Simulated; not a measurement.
# N2HLi2, PBE: a self-consistent calculation at fixed positions

Program: an electronic-structure code (development build), plane waves with its own PAW datasets. The cell is a known structure type with other elements put in, then strained and with its atoms displaced. It was generated, and needn't be a real material.

## Input

Lengths are in Å, energies in eV and positions fractional. Keys for the starting density, mixing and convergence are left out.

```yaml
crystal:
  lattice:
    - [0.045623, 3.634362, -0.045519]
    - [3.756291, 0.045623, -0.002669]
    - [1.904094, 1.893499, -4.264663]
  atoms:
    - { symbol: "N", position: [0.116018, 0.143108, 0.706957] }
    - { symbol: "N", position: [0.858258, 0.803077, 0.302509] }
    - { symbol: H, position: [0.001414, 0.990559, 0.015896] }
    - { symbol: Li, position: [0.770679, 0.276661, 0.48184] }
    - { symbol: Li, position: [0.235038, 0.73985, 0.521524] }
kpoints:
  mp_grid: { grid: [5, 5, 4], shift: [0.0, 0.0, 0.5] }
magnetization:
  spin_polarized: false
scf:
  occupations: { method: fermi_dirac, width: 0.1162 }
  lower_state_search: "off"
hamiltonian:
  pseudopotentials: { kind: paw }
  xc: pbe
basis:
  ecutwfc: 420
```

## Result

- Free energy: -1189.9759 eV per cell, -237.9952 eV per atom (its zero depends on the PAW datasets)
- Energy extrapolated to zero smearing: -1189.8878 eV per cell
- Valence electrons: 17
- k-points at the start of the run: 50
- Spin: not polarised

Electrons near each atom are the smooth valence density's integral over a sphere (radii in Å: N 1.02, H 0.66, Li 1.40). The spheres may overlap, only waves up to 11 Å⁻¹ are summed, and the values aren't ionic charges.

| Atom | Electrons |
|---|---|
| N 1 | 4.53 |
| N 2 | 4.61 |
| H 3 | 0.77 |
| Li 4 | 3.69 |
| Li 5 | 3.43 |

Long-wave Fourier components of the smooth valence density, as its integral over the cell times exp(-iG·r), in electrons:

| h k l | d, Å | Re | Im |
|---|---|---|---|
| 0 0 1 | 4.240 | -6.22 | 0.04 |
| 0 1 1 | 3.435 | 5.73 | 0.69 |
| 0 1 0 | 3.433 | 3.66 | 0.69 |
| 1 0 1 | 3.370 | 4.21 | 0.09 |
| 1 0 0 | 3.309 | 6.02 | 0.42 |
| 1 1 1 | 2.644 | 2.73 | 1.54 |
| 1 -1 0 | 2.579 | 2.51 | -0.65 |
| 1 1 2 | 2.263 | 2.25 | -0.68 |
| 0 1 2 | 2.259 | -3.56 | -0.61 |
| 1 0 2 | 2.258 | -4.89 | -0.19 |
| 0 1 -1 | 2.257 | -3.58 | -0.95 |
| 1 1 0 | 2.224 | 2.11 | -0.58 |
| 1 -1 1 | 2.221 | 1.05 | 0.29 |
| 1 0 -1 | 2.204 | -4.62 | -0.44 |

This state isn't known to be the ground state.
